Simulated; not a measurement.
# Ir2Pt4, PBE: a self-consistent calculation at fixed positions

Program: an electronic-structure code (development build), plane waves with its own PAW datasets. The cell is a known structure type with other elements put in, then strained and with its atoms displaced. It was generated, and needn't be a real material.

## Input

Lengths are in Å, energies in eV and positions fractional. Keys for the starting density, mixing and convergence are left out.

```yaml
crystal:
  lattice:
    - [5.368048, 0.094257, -0.059344]
    - [0.094257, 5.023764, -0.035726]
    - [-0.041607, -0.025048, 3.595632]
  atoms:
    - { symbol: Ir, position: [0.978206, 0.98816, 0.987277] }
    - { symbol: Ir, position: [0.498137, 0.494505, 0.503985] }
    - { symbol: Pt, position: [0.294279, 0.311008, 0.991268] }
    - { symbol: Pt, position: [0.19516, 0.80551, 0.506537] }
    - { symbol: Pt, position: [0.700223, 0.692109, 0.025346] }
    - { symbol: Pt, position: [0.803002, 0.196264, 0.531486] }
kpoints:
  mp_grid: { grid: [4, 4, 5], shift: [0.0, 0.0, 0.0] }
magnetization:
  spin_polarized: false
scf:
  occupations: { method: fermi_dirac }
  lower_state_search: "off"
hamiltonian:
  pseudopotentials: { kind: paw }
  xc: pbe
basis:
  ecutwfc: 420
```

## Result

- Free energy: -73949.6768 eV per cell, -12324.9461 eV per atom (its zero depends on the PAW datasets)
- Energy extrapolated to zero smearing: -73949.5759 eV per cell
- Valence electrons: 106
- k-points at the start of the run: 42
- Spin: not polarised

Electrons near each atom are the smooth valence density's integral over a sphere (radii in Å: Ir 1.40, Pt 1.40). The spheres may overlap, only waves up to 11 Å⁻¹ are summed, and the values aren't ionic charges.

| Atom | Electrons |
|---|---|
| Ir 1 | 17.59 |
| Ir 2 | 17.48 |
| Pt 3 | 17.48 |
| Pt 4 | 17.68 |
| Pt 5 | 17.72 |
| Pt 6 | 17.90 |

Long-wave Fourier components of the smooth valence density, as its integral over the cell times exp(-iG·r), in electrons:

| h k l | d, Å | Re | Im |
|---|---|---|---|
| 1 0 0 | 5.364 | 1.10 | 1.65 |
| 0 1 0 | 5.021 | -0.88 | 0.60 |
| 1 1 0 | 3.734 | 28.7 | 2.91 |
| 1 -1 0 | 3.602 | 28.4 | 0.90 |
| 0 0 1 | 3.595 | 0.08 | 2.89 |
| 1 0 -1 | 3.017 | 5.80 | -0.37 |
| 1 0 1 | 2.956 | 6.66 | 3.08 |
| 0 1 -1 | 2.942 | 0.90 | -0.91 |
| 0 1 1 | 2.904 | 8.03 | 2.56 |
| 2 0 0 | 2.682 | -13.7 | 1.88 |
| 1 1 -1 | 2.623 | -32.1 | -2.53 |
| 1 1 1 | 2.557 | -34.0 | 5.12 |
| 1 -1 -1 | 2.551 | 33.1 | 3.27 |
| 1 -1 1 | 2.538 | 30.8 | -0.30 |

This state isn't known to be the ground state.
